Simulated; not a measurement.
# GeP, RPBE: a self-consistent calculation at fixed positions

Program: an electronic-structure code (development build), plane waves with its own PAW datasets. The cell is a known structure type with other elements put in, at an estimated volume, with no exact symmetry. It was generated, and needn't be a real material.

## Input

Lengths are in Å, energies in eV and positions fractional. Keys for the starting density, mixing and convergence are left out.

```yaml
crystal:
  lattice:
    - [0.09153949, 3.63794982, -0.03464171]
    - [3.57215509, 0.09153949, -0.01670801]
    - [1.84485084, 1.89170498, -2.79395549]
  atoms:
    - { symbol: Ge, position: [0.936488, 0.001547, 0.953601] }
    - { symbol: P, position: [0.399123, 0.393369, 0.161978] }
kpoints:
  mp_grid: { grid: [6, 6, 6], shift: [0.5, 0.0, 0.0] }
magnetization:
  spin_polarized: false
scf:
  occupations: { method: fermi_dirac }
  lower_state_search: "off"
hamiltonian:
  pseudopotentials: { kind: paw }
  xc: rpbe
basis:
  ecutwfc: 420
```

## Result

- Free energy: -5059.1773 eV per cell, -2529.5887 eV per atom (its zero depends on the PAW datasets)
- Energy extrapolated to zero smearing: -5059.1691 eV per cell
- Valence electrons: 19
- k-points at the start of the run: 108
- Spin: not polarised

Electrons near each atom are the smooth valence density's integral over a sphere (radii in Å: Ge 1.40, P 1.39). The spheres may overlap, only waves up to 11 Å⁻¹ are summed, and the values aren't ionic charges.

| Atom | Electrons |
|---|---|
| Ge 1 | 13.13 |
| P 2 | 4.68 |

Long-wave Fourier components of the smooth valence density, as its integral over the cell times exp(-iG·r), in electrons:

| h k l | d, Å | Re | Im |
|---|---|---|---|
| 1 0 1 | 3.064 | 5.81 | 6.87 |
| 1 0 0 | 3.012 | 7.44 | 2.68 |
| 0 1 1 | 3.011 | 7.58 | 3.29 |
| 0 1 0 | 2.988 | 8.22 | -1.18 |
| 0 0 1 | 2.768 | 9.58 | 1.35 |
| 1 1 1 | 2.613 | 8.08 | 5.93 |
| 1 -1 0 | 2.484 | 8.92 | 3.36 |
| 1 1 2 | 1.919 | 4.08 | 5.70 |
| 1 1 0 | 1.881 | 6.43 | 2.75 |
| 1 -1 1 | 1.855 | 5.24 | 4.33 |
| 1 -1 -1 | 1.842 | 6.75 | 0.85 |
| 2 0 1 | 1.817 | 3.17 | 5.99 |
| 0 2 1 | 1.784 | 6.39 | 1.78 |
| 1 0 2 | 1.658 | 3.45 | 5.05 |

This state isn't known to be the ground state.
